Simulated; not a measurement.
# YSnNi, PBE: a self-consistent calculation at fixed positions

Program: an electronic-structure code (development build), plane waves with its own PAW datasets. The cell is a known structure type with other elements put in, at an estimated volume. It was generated, and needn't be a real material.

## Input

Lengths are in Å, energies in eV and positions fractional. Keys for the starting density, mixing and convergence are left out.

```yaml
crystal:
  lattice:
    - [0.0, 3.072674, 3.072674]
    - [3.072674, 0.0, 3.072674]
    - [3.072674, 3.072674, 0.0]
  atoms:
    - { symbol: "Y", position: [0.5, 0.5, 0.5] }
    - { symbol: Sn, position: [0.0, 0.0, 0.0] }
    - { symbol: Ni, position: [0.25, 0.25, 0.25] }
kpoints:
  mp_grid: { grid: [5, 5, 5], shift: [0.0, 0.0, 0.0] }
magnetization:
  spin_polarized: false
scf:
  occupations: { method: fermi_dirac, width: 0.0112 }
  lower_state_search: "off"
hamiltonian:
  pseudopotentials: { kind: paw }
  xc: pbe
basis:
  ecutwfc: 420
```

## Result

- Free energy: -15714.0945 eV per cell, -5238.0315 eV per atom (its zero depends on the PAW datasets)
- Energy extrapolated to zero smearing: -15714.0933 eV per cell
- Valence electrons: 43
- k-points at the start of the run: 10
- Spin: not polarised

Electrons near each atom are the smooth valence density's integral over a sphere (radii in Å: Y 1.40, Sn 1.40, Ni 1.38). The spheres may overlap, only waves up to 11 Å⁻¹ are summed, and the values aren't ionic charges.

| Atom | Electrons |
|---|---|
| Y 1 | 9.16 |
| Sn 2 | 12.58 |
| Ni 3 | 17.94 |

Long-wave Fourier components of the smooth valence density, as the integral over the cell of the density times exp(-iG·r), in electrons:

| h k l | d, Å | Re | Im |
|---|---|---|---|
| 0 0 1 | 3.548 | 3.05 | -14.7 |
| 0 1 0 | 3.548 | 3.05 | -14.7 |
| 1 0 0 | 3.548 | 3.05 | -14.7 |
| 1 1 1 | 3.548 | 3.05 | 14.7 |
| 0 1 1 | 3.073 | -0.06 | 0.00 |
| 1 0 1 | 3.073 | -0.06 | 0.00 |
| 1 1 0 | 3.073 | -0.06 | 0.00 |
| 0 1 -1 | 2.173 | 20.3 | 0.00 |
| 1 0 -1 | 2.173 | 20.3 | 0.00 |
| 1 1 2 | 2.173 | 20.3 | 0.00 |
| 1 2 1 | 2.173 | 20.3 | 0.00 |
| 1 -1 0 | 2.173 | 20.3 | 0.00 |
| 2 1 1 | 2.173 | 20.3 | 0.00 |
| 1 1 -1 | 1.853 | 2.24 | -9.72 |

This state isn't known to be the ground state. Spin polarisation was switched off, and a magnetic state may lie much lower.
